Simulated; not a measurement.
# Os2Si2La, revPBE +U: a self-consistent calculation at fixed positions

Program: an electronic-structure code (development build), plane waves with its own PAW datasets. The cell is strained, with displaced atoms. It was generated, and needn't be a real material.

## Input

Lengths are in Å, energies in eV and positions fractional. Keys for the starting density, mixing and convergence are left out.

```yaml
crystal:
  lattice:
    - [-0.009481, 4.170221, 0.050286]
    - [4.194586, -0.009481, 0.012991]
    - [2.076992, 2.020134, -4.891518]
  atoms:
    - { symbol: Os, position: [0.770201, 0.254096, 0.50416] }
    - { symbol: Os, position: [0.245873, 0.729735, 0.504762] }
    - { symbol: Si, position: [0.367328, 0.410187, 0.234158] }
    - { symbol: Si, position: [0.61468, 0.643012, 0.760837] }
    - { symbol: La, position: [0.005417, 0.001733, 0.995736] }
kpoints:
  mp_grid: { grid: [5, 5, 4], shift: [0.5, 0.5, 0.0] }
magnetization:
  spin_polarized: false
scf:
  occupations: { method: fermi_dirac, width: 0.0447 }
  lower_state_search: "off"
hamiltonian:
  pseudopotentials: { kind: paw }
  xc: revpbe
  hubbard:
    projectors: all-electron-ortho-atomic
    sites: [{ species: Os, l: d, u_eff: 3.87 }]
basis:
  ecutwfc: 420
```

## Result

- Free energy: -30315.8723 eV per cell, -6063.1745 eV per atom (its zero depends on the PAW datasets)
- Energy extrapolated to zero smearing: -30315.8643 eV per cell
- Valence electrons: 51
- k-points at the start of the run: 51
- Spin: not polarised

Electrons near each atom are the smooth valence density's integral over a sphere (radii in Å: Os 1.40, Si 1.40, La 1.40). The spheres may overlap, only waves up to 11 Å⁻¹ are summed, and the values aren't ionic charges.

| Atom | Electrons |
|---|---|
| Os 1 | 15.12 |
| Os 2 | 15.14 |
| Si 3 | 4.00 |
| Si 4 | 4.03 |
| La 5 | 8.30 |

Eigenvalues of the Hubbard occupation matrices (for one spin):

- Os 1 5d: 0.61 0.73 0.75 0.76 0.80
- Os 2 5d: 0.61 0.73 0.75 0.77 0.80

Long-wave Fourier components of the smooth valence density, as its integral over the cell times exp(-iG·r), in electrons:

| h k l | d, Å | Re | Im |
|---|---|---|---|
| 0 0 1 | 4.922 | -18.1 | 0.93 |
| 1 0 0 | 3.873 | 4.87 | -0.44 |
| 0 1 0 | 3.868 | 1.31 | 0.32 |
| 0 1 1 | 3.850 | 4.78 | 0.55 |
| 1 0 1 | 3.806 | 1.26 | -0.11 |
| 1 -1 0 | 2.964 | -12.1 | 2.29 |
| 1 1 1 | 2.950 | -11.9 | 0.21 |
| 1 0 -1 | 2.610 | 2.66 | -0.11 |
| 0 1 -1 | 2.592 | 4.96 | -0.16 |
| 0 1 2 | 2.576 | 2.60 | 0.01 |
| 1 1 0 | 2.555 | 17.9 | -0.13 |
| 1 -1 -1 | 2.554 | 18.0 | -1.28 |
| 1 0 2 | 2.549 | 4.67 | 0.00 |
| 1 -1 1 | 2.525 | 17.7 | -1.91 |

This state isn't known to be the ground state.
